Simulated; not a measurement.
# PdCs2Br6, PBE: a self-consistent calculation at fixed positions

Program: an electronic-structure code (development build), plane waves with its own PAW datasets. The cell is a slab in vacuum. It was generated, and needn't be a real material.

## Input

Lengths are in Å, energies in eV and positions fractional. Keys for the starting density, mixing and convergence are left out.

```yaml
crystal:
  lattice:
    - [6.998575, 0.0, 0.0]
    - [-3.42383, -6.211704, 0.0]
    - [0.0, 0.0, 21.97780648]
  atoms:
    - { symbol: Pd, position: [0.139429, 0.831618, 0.49592912] }
    - { symbol: Cs, position: [0.475626, 0.474251, 0.56115245] }
    - { symbol: Cs, position: [0.802635, 0.126453, 0.43049774] }
    - { symbol: Br, position: [0.461431, 0.971279, 0.5684544] }
    - { symbol: Br, position: [0.013804, 0.975384, 0.56155325] }
    - { symbol: Br, position: [0.843627, 0.674096, 0.43950056] }
    - { symbol: Br, position: [0.34274, 0.662453, 0.4382939] }
    - { symbol: Br, position: [0.340224, 0.155017, 0.43863781] }
    - { symbol: Br, position: [0.964714, 0.487572, 0.56950226] }
kpoints:
  mp_grid: { grid: [3, 3, 1], shift: [0.5, 0.0, 0.0] }
magnetization:
  spin_polarized: false
scf:
  occupations: { method: fermi_dirac }
hamiltonian:
  pseudopotentials: { kind: paw }
  xc: pbe
basis:
  ecutwfc: 420
efield:
  axis: 3
  dipole_correction: true
```

## Result

- Free energy: -35020.1701 eV per cell, -3891.1300 eV per atom (its zero depends on the PAW datasets)
- Energy extrapolated to zero smearing: -35020.1572 eV per cell
- Valence electrons: 78
- k-points at the start of the run: 5
- Spin: not polarised

Electrons near each atom are the smooth valence density's integral over a sphere (radii in Å: Pd 1.40, Cs 1.40, Br 1.40). The spheres may overlap, only waves up to 11 Å⁻¹ are summed, and the values aren't ionic charges.

| Atom | Electrons |
|---|---|
| Pd 1 | 17.74 |
| Cs 2 | 6.72 |
| Cs 3 | 6.71 |
| Br 4 | 6.06 |
| Br 5 | 6.32 |
| Br 6 | 6.31 |
| Br 7 | 6.08 |
| Br 8 | 6.13 |
| Br 9 | 6.01 |

Long-wave Fourier components of the smooth valence density, as its integral over the cell times exp(-iG·r), in electrons:

| h k l | d, Å | Re | Im |
|---|---|---|---|
| 0 0 1 | 21.978 | -72.0 | -0.23 |
| 0 0 2 | 10.989 | 55.8 | 0.55 |
| 0 0 3 | 7.326 | -34.4 | -1.01 |
| 0 1 0 | 6.212 | 9.05 | 14.9 |
| 1 0 0 | 6.129 | 8.42 | -12.5 |
| 1 -1 0 | 6.066 | -5.29 | -16.5 |
| 0 1 1 | 5.978 | -8.62 | -16.3 |
| 0 1 -1 | 5.978 | -8.94 | -13.1 |
| 1 0 1 | 5.904 | -7.41 | 12.2 |
| 1 0 -1 | 5.904 | -9.43 | 12.7 |
| 1 -1 1 | 5.847 | 6.26 | 16.5 |
| 1 -1 -1 | 5.847 | 3.69 | 16.1 |
| 0 0 4 | 5.495 | 13.4 | 1.59 |
| 0 1 2 | 5.408 | 7.62 | 17.0 |

This state isn't known to be the ground state.
